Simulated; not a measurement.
# Ni2Se4, r2SCAN: a self-consistent calculation at fixed positions

Program: an electronic-structure code (development build), plane waves with its own PAW datasets. The cell is a known structure type with other elements put in, at an estimated volume. It was generated, and needn't be a real material.

## Input

Lengths are in Å, energies in eV and positions fractional. Keys for the starting density, mixing and convergence are left out.

```yaml
crystal:
  lattice:
    - [3.58584207, 0.0, 0.0]
    - [0.0, 4.80553038, 0.0]
    - [0.0, 0.0, 5.73233237]
  atoms:
    - { symbol: Ni, position: [0.0, 0.0, 0.0] }
    - { symbol: Ni, position: [0.5, 0.5, 0.5] }
    - { symbol: Se, position: [0.0, 0.21, 0.37] }
    - { symbol: Se, position: [0.5, 0.29, 0.87] }
    - { symbol: Se, position: [0.0, 0.79, 0.63] }
    - { symbol: Se, position: [0.5, 0.71, 0.13] }
kpoints:
  mp_grid: { grid: [5, 4, 3], shift: [0.0, 0.0, 0.0] }
magnetization:
  spin_polarized: false
scf:
  occupations: { method: fermi_dirac }
  lower_state_search: "off"
hamiltonian:
  pseudopotentials: { kind: paw }
  xc: r2scan
basis:
  ecutwfc: 500
```

## Result

- Free energy: -33604.4244 eV per cell, -5600.7374 eV per atom (its zero depends on the PAW datasets)
- Energy extrapolated to zero smearing: -33604.3570 eV per cell
- Valence electrons: 100
- k-points at the start of the run: 18
- Spin: not polarised

Electrons near each atom are the smooth valence density's integral over a sphere (radii in Å: Ni 1.38, Se 1.40). The spheres may overlap, only waves up to 11 Å⁻¹ are summed, and the values aren't ionic charges.

| Atom | Electrons |
|---|---|
| Ni 1 | 18.05 |
| Ni 2 | 18.05 |
| Se 3 | 15.14 |
| Se 4 | 15.14 |
| Se 5 | 15.14 |
| Se 6 | 15.14 |

Long-wave Fourier components of the smooth valence density, as its integral over the cell times exp(-iG·r), in electrons:

| h k l | d, Å | Re | Im |
|---|---|---|---|
| 0 1 1 | 3.683 | 21.4 | 0.00 |
| 0 1 -1 | 3.683 | 21.4 | 0.00 |
| 1 0 1 | 3.040 | -2.45 | 0.00 |
| 1 0 -1 | 3.040 | -2.45 | 0.00 |
| 1 1 0 | 2.874 | 37.2 | 0.00 |
| 1 -1 0 | 2.874 | 37.2 | 0.00 |
| 0 0 2 | 2.866 | 24.0 | 0.00 |
| 1 1 1 | 2.569 | -27.4 | 0.00 |
| 1 1 -1 | 2.569 | 27.4 | 0.00 |
| 1 -1 1 | 2.569 | 27.4 | 0.00 |
| 1 -1 -1 | 2.569 | -27.4 | 0.00 |
| 0 1 2 | 2.462 | 36.4 | 0.00 |
| 0 1 -2 | 2.462 | -36.4 | 0.00 |
| 0 2 0 | 2.403 | -8.48 | 0.00 |

This state isn't known to be the ground state.
